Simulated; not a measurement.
# Ca2Se2O6, a composed functional: a self-consistent calculation at fixed positions

Program: an electronic-structure code (development build), plane waves with its own PAW datasets. The cell is a known structure type with other elements put in, then strained and with its atoms displaced. It was generated, and needn't be a real material.

## Input

Lengths are in Å, energies in eV and positions fractional. Keys for the starting density, mixing and convergence are left out.

```yaml
crystal:
  lattice:
    - [3.315409, 0.024637, 0.019104]
    - [1.61898, -5.21201, 0.122807]
    - [-0.044378, 0.167382, -7.905393]
  atoms:
    - { symbol: Ca, position: [0.25538, 0.497252, 0.745936] }
    - { symbol: Ca, position: [0.755646, 0.498094, 0.251513] }
    - { symbol: Se, position: [0.020952, 0.992776, 0.996854] }
    - { symbol: Se, position: [0.010304, 0.003039, 0.499476] }
    - { symbol: O, position: [0.924177, 0.150195, 0.745388] }
    - { symbol: O, position: [0.072511, 0.847148, 0.248544] }
    - { symbol: O, position: [0.620029, 0.745241, 0.946374] }
    - { symbol: O, position: [0.360791, 0.257557, 0.447449] }
    - { symbol: O, position: [0.373043, 0.251985, 0.051189] }
    - { symbol: O, position: [0.628111, 0.748028, 0.545623] }
kpoints:
  mp_grid: { grid: [6, 4, 3], shift: [0.5, 0.0, 0.5] }
magnetization:
  spin_polarized: false
scf:
  occupations: { method: fermi_dirac, width: 0.0825 }
  lower_state_search: "off"
hamiltonian:
  pseudopotentials: { kind: paw }
  xc: { exchange: { slater: 0.73, b88: 0.27 }, correlation: pbe }
basis:
  ecutwfc: 420
```

## Result

- Free energy: -17621.7484 eV per cell, -1762.1748 eV per atom (its zero depends on the PAW datasets)
- Energy extrapolated to zero smearing: -17621.7470 eV per cell
- Valence electrons: 88
- k-points at the start of the run: 36
- Spin: not polarised

Electrons near each atom are the smooth valence density's integral over a sphere (radii in Å: Ca 1.40, Se 1.40, O 0.95). The spheres may overlap, only waves up to 11 Å⁻¹ are summed, and the values aren't ionic charges.

| Atom | Electrons |
|---|---|
| Ca 1 | 8.42 |
| Ca 2 | 8.43 |
| Se 3 | 14.81 |
| Se 4 | 14.87 |
| O 5 | 5.53 |
| O 6 | 5.52 |
| O 7 | 5.51 |
| O 8 | 5.49 |
| O 9 | 5.49 |
| O 10 | 5.49 |

Long-wave Fourier components of the smooth valence density, as the integral over the cell of the density times exp(-iG·r), in electrons:

| h k l | d, Å | Re | Im |
|---|---|---|---|
| 0 0 1 | 7.899 | -0.52 | 0.07 |
| 0 1 0 | 5.220 | 17.3 | 0.17 |
| 0 1 -1 | 4.444 | -1.82 | 0.57 |
| 0 1 1 | 4.272 | 2.33 | 1.18 |
| 0 0 2 | 3.950 | 16.9 | 0.44 |
| 0 1 -2 | 3.217 | 28.5 | 0.21 |
| 1 0 0 | 3.174 | 17.1 | -2.39 |
| 1 1 0 | 3.146 | 16.7 | -1.98 |
| 0 1 2 | 3.087 | 26.8 | 0.87 |
| 1 1 -1 | 2.947 | 3.30 | -0.71 |
| 1 0 1 | 2.946 | 2.64 | -0.98 |
| 1 0 -1 | 2.943 | -3.61 | -0.37 |
| 1 1 1 | 2.898 | -2.65 | 0.61 |
| 0 0 3 | 2.633 | 0.32 | 0.30 |

This state isn't known to be the ground state.
